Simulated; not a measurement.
# Ni8Tm2B2, r2SCAN: a self-consistent calculation at fixed positions

Program: an electronic-structure code (development build), plane waves with its own PAW datasets. The cell is strained, with displaced atoms. It was generated, and needn't be a real material.

## Input

Lengths are in Å, energies in eV and positions fractional. Keys for the starting density, mixing and convergence are left out.

```yaml
crystal:
  lattice:
    - [5.11334, 0.016085, 0.027516]
    - [-2.54274, 4.395909, -0.029412]
    - [0.038372, -0.025207, 7.108969]
  atoms:
    - { symbol: Ni, position: [0.335887, 0.685297, 0.999187] }
    - { symbol: Ni, position: [0.674828, 0.323516, 0.012025] }
    - { symbol: Tm, position: [0.016511, 0.011509, 0.988064] }
    - { symbol: Ni, position: [0.522194, 0.983582, 0.279665] }
    - { symbol: Ni, position: [0.50934, 0.526851, 0.291949] }
    - { symbol: Ni, position: [0.015303, 0.519772, 0.272843] }
    - { symbol: Ni, position: [0.022542, 0.497764, 0.716445] }
    - { symbol: Ni, position: [0.505776, 0.485201, 0.70709] }
    - { symbol: Ni, position: [0.492662, 0.995862, 0.723432] }
    - { symbol: B, position: [0.339253, 0.683084, 0.491939] }
    - { symbol: B, position: [0.651599, 0.326689, 0.495085] }
    - { symbol: Tm, position: [0.97618, 0.991851, 0.48986] }
kpoints:
  mp_grid: { grid: [4, 4, 3], shift: [0.5, 0.5, 0.0] }
magnetization:
  spin_polarized: false
scf:
  occupations: { method: methfessel_paxton, width: 0.2742 }
  lower_state_search: standard
hamiltonian:
  pseudopotentials: { kind: paw }
  xc: r2scan
basis:
  ecutwfc: 500
```

## Result

- Free energy: -72922.2270 eV per cell, -6076.8522 eV per atom (its zero depends on the PAW datasets)
- Energy extrapolated to zero smearing: -72922.1870 eV per cell
- Valence electrons: 196
- k-points at the start of the run: 24
- Spin: not polarised

Electrons near each atom are the smooth valence density's integral over a sphere (radii in Å: Ni 1.38, Tm 1.40, B 1.15). The spheres may overlap, only waves up to 11 Å⁻¹ are summed, and the values aren't ionic charges.

| Atom | Electrons |
|---|---|
| Ni 1 | 17.74 |
| Ni 2 | 17.66 |
| Tm 3 | 20.84 |
| Ni 4 | 18.09 |
| Ni 5 | 18.04 |
| Ni 6 | 17.94 |
| Ni 7 | 17.88 |
| Ni 8 | 17.92 |
| Ni 9 | 17.95 |
| B 10 | 2.92 |
| B 11 | 2.81 |
| Tm 12 | 20.89 |

Long-wave Fourier components of the smooth valence density, as its integral over the cell times exp(-iG·r), in electrons:

| h k l | d, Å | Re | Im |
|---|---|---|---|
| 0 0 1 | 7.109 | 7.85 | -1.34 |
| 1 0 0 | 4.434 | -11.7 | 0.54 |
| 1 -1 0 | 4.410 | -14.1 | 6.41 |
| 0 1 0 | 4.404 | -8.61 | 4.97 |
| 1 0 1 | 3.772 | 0.56 | -3.62 |
| 1 -1 1 | 3.769 | -9.38 | -2.29 |
| 0 1 -1 | 3.756 | -9.28 | -3.51 |
| 1 0 -1 | 3.752 | -9.56 | -4.28 |
| 0 1 1 | 3.732 | 2.85 | -1.90 |
| 1 -1 -1 | 3.726 | -17.0 | -3.71 |
| 0 0 2 | 3.554 | -13.5 | 1.53 |
| 1 -1 2 | 2.785 | 35.7 | 3.44 |
| 1 0 2 | 2.781 | 38.7 | 4.58 |
| 0 1 -2 | 2.776 | 44.6 | -10.9 |

This state isn't known to be the ground state.
